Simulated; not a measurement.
# Sr2VO6Re, r2SCAN: a self-consistent calculation at fixed positions

Program: an electronic-structure code (development build), plane waves with its own PAW datasets. The cell is a known structure type with other elements put in, at an estimated volume. It was generated, and needn't be a real material.

## Input

Lengths are in Å, energies in eV and positions fractional. Keys for the starting density, mixing and convergence are left out.

```yaml
crystal:
  lattice:
    - [0.0, 3.951031, 3.951031]
    - [3.951031, 0.0, 3.951031]
    - [3.951031, 3.951031, 0.0]
  atoms:
    - { symbol: Sr, position: [0.25, 0.25, 0.25] }
    - { symbol: Sr, position: [0.75, 0.75, 0.75] }
    - { symbol: V, position: [0.5, 0.5, 0.5] }
    - { symbol: O, position: [0.75, 0.25, 0.25] }
    - { symbol: O, position: [0.25, 0.75, 0.25] }
    - { symbol: O, position: [0.25, 0.75, 0.75] }
    - { symbol: O, position: [0.75, 0.25, 0.75] }
    - { symbol: O, position: [0.25, 0.25, 0.75] }
    - { symbol: O, position: [0.75, 0.75, 0.25] }
    - { symbol: Re, position: [0.0, 0.0, 0.0] }
kpoints:
  mp_grid: { grid: [4, 4, 4], shift: [0.0, 0.0, 0.0] }
magnetization:
  spin_polarized: false
scf:
  occupations: { method: fermi_dirac }
  lower_state_search: "off"
hamiltonian:
  pseudopotentials: { kind: paw }
  xc: r2scan
basis:
  ecutwfc: 500
```

## Result

- Free energy: -24330.4834 eV per cell, -2433.0483 eV per atom (its zero depends on the PAW datasets)
- Energy extrapolated to zero smearing: -24330.4120 eV per cell
- Valence electrons: 84
- k-points at the start of the run: 8
- Spin: not polarised

Electrons near each atom are the smooth valence density's integral over a sphere (radii in Å: Sr 1.40, V 1.40, O 0.95, Re 1.40). The spheres may overlap, only waves up to 11 Å⁻¹ are summed, and the values aren't ionic charges.

| Atom | Electrons |
|---|---|
| Sr 1 | 8.02 |
| Sr 2 | 8.02 |
| V 3 | 13.00 |
| O 4 | 5.77 |
| O 5 | 5.77 |
| O 6 | 5.77 |
| O 7 | 5.77 |
| O 8 | 5.77 |
| O 9 | 5.77 |
| Re 10 | 14.36 |

Long-wave Fourier components of the smooth valence density, as its integral over the cell times exp(-iG·r), in electrons:

| h k l | d, Å | Re | Im |
|---|---|---|---|
| 0 1 0 | 4.562 | 0.79 | 0.00 |
| 1 0 0 | 4.562 | 0.79 | 0.00 |
| 1 1 1 | 4.562 | 0.79 | 0.00 |
| 0 0 1 | 4.562 | 0.79 | 0.00 |
| 0 1 1 | 3.951 | 18.0 | 0.00 |
| 1 0 1 | 3.951 | 18.0 | 0.00 |
| 1 1 0 | 3.951 | 18.0 | 0.00 |
| 0 1 -1 | 2.794 | 15.1 | 0.00 |
| 1 0 -1 | 2.794 | 15.1 | 0.00 |
| 1 1 2 | 2.794 | 15.1 | 0.00 |
| 1 2 1 | 2.794 | 15.1 | 0.00 |
| 1 -1 0 | 2.794 | 15.1 | 0.00 |
| 2 1 1 | 2.794 | 15.1 | 0.00 |
| 0 1 2 | 2.383 | -0.68 | 0.00 |

This state isn't known to be the ground state.
